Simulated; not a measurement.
# Sb4Ag4Mg4, a composed functional: a self-consistent calculation at fixed positions

Program: an electronic-structure code (development build), plane waves with its own PAW datasets. The cell is strained, with displaced atoms. It was generated, and needn't be a real material.

## Input

Lengths are in Å, energies in eV and positions fractional. Keys for the starting density, mixing and convergence are left out.

```yaml
crystal:
  lattice:
    - [4.51457, -0.03443, -6.915824]
    - [0.006279, 4.457793, 0.026116]
    - [4.531795, 0.046988, 6.926874]
  atoms:
    - { symbol: Sb, position: [0.253311, 0.219784, 0.98015] }
    - { symbol: Sb, position: [0.757911, 0.250484, 0.489531] }
    - { symbol: Sb, position: [0.249853, 0.750213, 0.500641] }
    - { symbol: Sb, position: [0.728606, 0.742071, 0.028528] }
    - { symbol: Ag, position: [0.392201, 0.242054, 0.377904] }
    - { symbol: Ag, position: [0.85827, 0.243514, 0.870664] }
    - { symbol: Ag, position: [0.124667, 0.741482, 0.116759] }
    - { symbol: Ag, position: [0.639412, 0.735626, 0.635544] }
    - { symbol: Mg, position: [0.458333, 0.228894, 0.788725] }
    - { symbol: Mg, position: [0.948881, 0.255698, 0.286029] }
    - { symbol: Mg, position: [0.050093, 0.760254, 0.694669] }
    - { symbol: Mg, position: [0.52386, 0.775321, 0.174558] }
kpoints:
  mp_grid: { grid: [3, 4, 3], shift: [0.5, 0.0, 0.0] }
magnetization:
  spin_polarized: false
scf:
  occupations: { method: fermi_dirac }
  lower_state_search: "off"
hamiltonian:
  pseudopotentials: { kind: paw }
  xc:
    exchange: { pbe: { weight: 1.0, kappa: 0.993, mu: 0.1901 } }
    correlation: { pbe: { weight: 1.0, beta: 0.045 } }
basis:
  ecutwfc: 420
```

## Result

- Free energy: -63895.3665 eV per cell, -5324.6139 eV per atom (its zero depends on the PAW datasets)
- Energy extrapolated to zero smearing: -63895.3429 eV per cell
- Valence electrons: 176
- k-points at the start of the run: 19
- Spin: not polarised

Electrons near each atom are the smooth valence density's integral over a sphere (radii in Å: Sb 1.40, Ag 1.40, Mg 1.40). The spheres may overlap, only waves up to 11 Å⁻¹ are summed, and the values aren't ionic charges.

| Atom | Electrons |
|---|---|
| Sb 1 | 13.21 |
| Sb 2 | 13.20 |
| Sb 3 | 13.20 |
| Sb 4 | 13.25 |
| Ag 5 | 18.06 |
| Ag 6 | 18.01 |
| Ag 7 | 18.03 |
| Ag 8 | 18.04 |
| Mg 9 | 8.78 |
| Mg 10 | 8.77 |
| Mg 11 | 8.77 |
| Mg 12 | 8.93 |

Long-wave Fourier components of the smooth valence density, as the integral over the cell of the density times exp(-iG·r), in electrons:

| h k l | d, Å | Re | Im |
|---|---|---|---|
| 0 0 1 | 7.581 | 1.84 | 0.89 |
| 1 0 0 | 7.564 | -3.38 | 2.68 |
| 1 0 -1 | 6.921 | 41.9 | -0.75 |
| 1 0 1 | 4.523 | -1.72 | -0.37 |
| 0 1 0 | 4.457 | 3.40 | 0.11 |
| 1 0 -2 | 4.114 | -3.79 | -1.90 |
| 2 0 -1 | 4.106 | -3.74 | 0.65 |
| 0 1 1 | 3.857 | 3.58 | 3.00 |
| 1 -1 0 | 3.847 | -5.21 | -4.74 |
| 1 1 0 | 3.833 | 1.43 | -2.02 |
| 0 1 -1 | 3.828 | 1.18 | 2.08 |
| 0 0 2 | 3.791 | 16.3 | -3.90 |
| 2 0 0 | 3.782 | -17.8 | -0.08 |
| 1 -1 -1 | 3.768 | 12.5 | -1.09 |

This state isn't known to be the ground state.
